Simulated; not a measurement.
# Cu2FeHTe4, PBE with spin-orbit coupling: a self-consistent calculation at fixed positions

Program: an electronic-structure code (development build), plane waves with its own PAW datasets. The cell is a known structure type with other elements put in, then strained and with its atoms displaced. It was generated, and needn't be a real material.

## Input

Lengths are in Å, energies in eV and positions fractional. Keys for the starting density, mixing and convergence are left out.

```yaml
crystal:
  lattice:
    - [-0.028608, 5.995393, 0.074598]
    - [5.995429, -0.028608, 0.029002]
    - [2.95479, 2.909775, -5.684178]
  atoms:
    - { symbol: Cu, position: [0.716913, 0.269564, 0.497436] }
    - { symbol: Cu, position: [0.261346, 0.762539, 0.489591] }
    - { symbol: Fe, position: [0.988148, 0.011217, 0.97535] }
    - { symbol: H, position: [0.476085, 0.465869, 0.006236] }
    - { symbol: Te, position: [0.105564, 0.137194, 0.256005] }
    - { symbol: Te, position: [0.87268, 0.448115, 0.728308] }
    - { symbol: Te, position: [0.601747, 0.612135, 0.24275] }
    - { symbol: Te, position: [0.392218, 0.903175, 0.759227] }
kpoints:
  mp_grid: { grid: [4, 4, 3], shift: [0.5, 0.5, 0.0] }
magnetization:
  noncollinear: true
  spin_orbit: true
scf:
  occupations: { method: fermi_dirac }
hamiltonian:
  pseudopotentials: { kind: paw_fr }
  xc: pbe
basis:
  ecutwfc: 420
```

## Result

- Free energy: -45675.4881 eV per cell, -5709.4360 eV per atom (its zero depends on the PAW datasets)
- Energy extrapolated to zero smearing: -45675.3618 eV per cell
- Valence electrons: 119
- k-points at the start of the run: 24
- Spin: spinor wavefunctions, with every site's spin moment under 0.01 μB

Electrons near each atom are the smooth valence density's integral over a sphere (radii in Å: Cu 1.40, Fe 1.40, H 0.66, Te 1.40). The spheres may overlap, only waves up to 11 Å⁻¹ are summed, and the values aren't ionic charges.

| Atom | Electrons |
|---|---|
| Cu 1 | 18.70 |
| Cu 2 | 18.57 |
| Fe 3 | 15.31 |
| H 4 | 0.47 |
| Te 5 | 14.04 |
| Te 6 | 14.06 |
| Te 7 | 14.12 |
| Te 8 | 14.12 |

Long-wave Fourier components of the smooth valence density, as its integral over the cell times exp(-iG·r), in electrons:

| h k l | d, Å | Re | Im |
|---|---|---|---|
| 0 0 1 | 5.734 | -20.8 | 0.63 |
| 1 0 0 | 5.368 | 7.21 | 1.52 |
| 0 1 0 | 5.335 | 9.40 | 0.73 |
| 0 1 1 | 5.291 | 11.6 | 2.59 |
| 1 0 1 | 5.258 | 12.8 | 1.47 |
| 1 -1 0 | 4.259 | -17.0 | -6.76 |
| 1 1 1 | 4.218 | -19.6 | -8.82 |
| 1 1 0 | 3.439 | 38.8 | -40.7 |
| 1 -1 -1 | 3.437 | 35.4 | 44.4 |
| 1 -1 1 | 3.402 | 50.8 | -29.5 |
| 1 1 2 | 3.358 | 45.4 | 44.9 |
| 1 0 -1 | 3.261 | 15.1 | -1.06 |
| 0 1 -1 | 3.238 | 15.6 | -1.36 |
| 0 1 2 | 3.209 | 10.4 | 5.91 |

A later search on this cell and these settings reached a state 100 meV per atom lower, so the state above isn't the ground state.
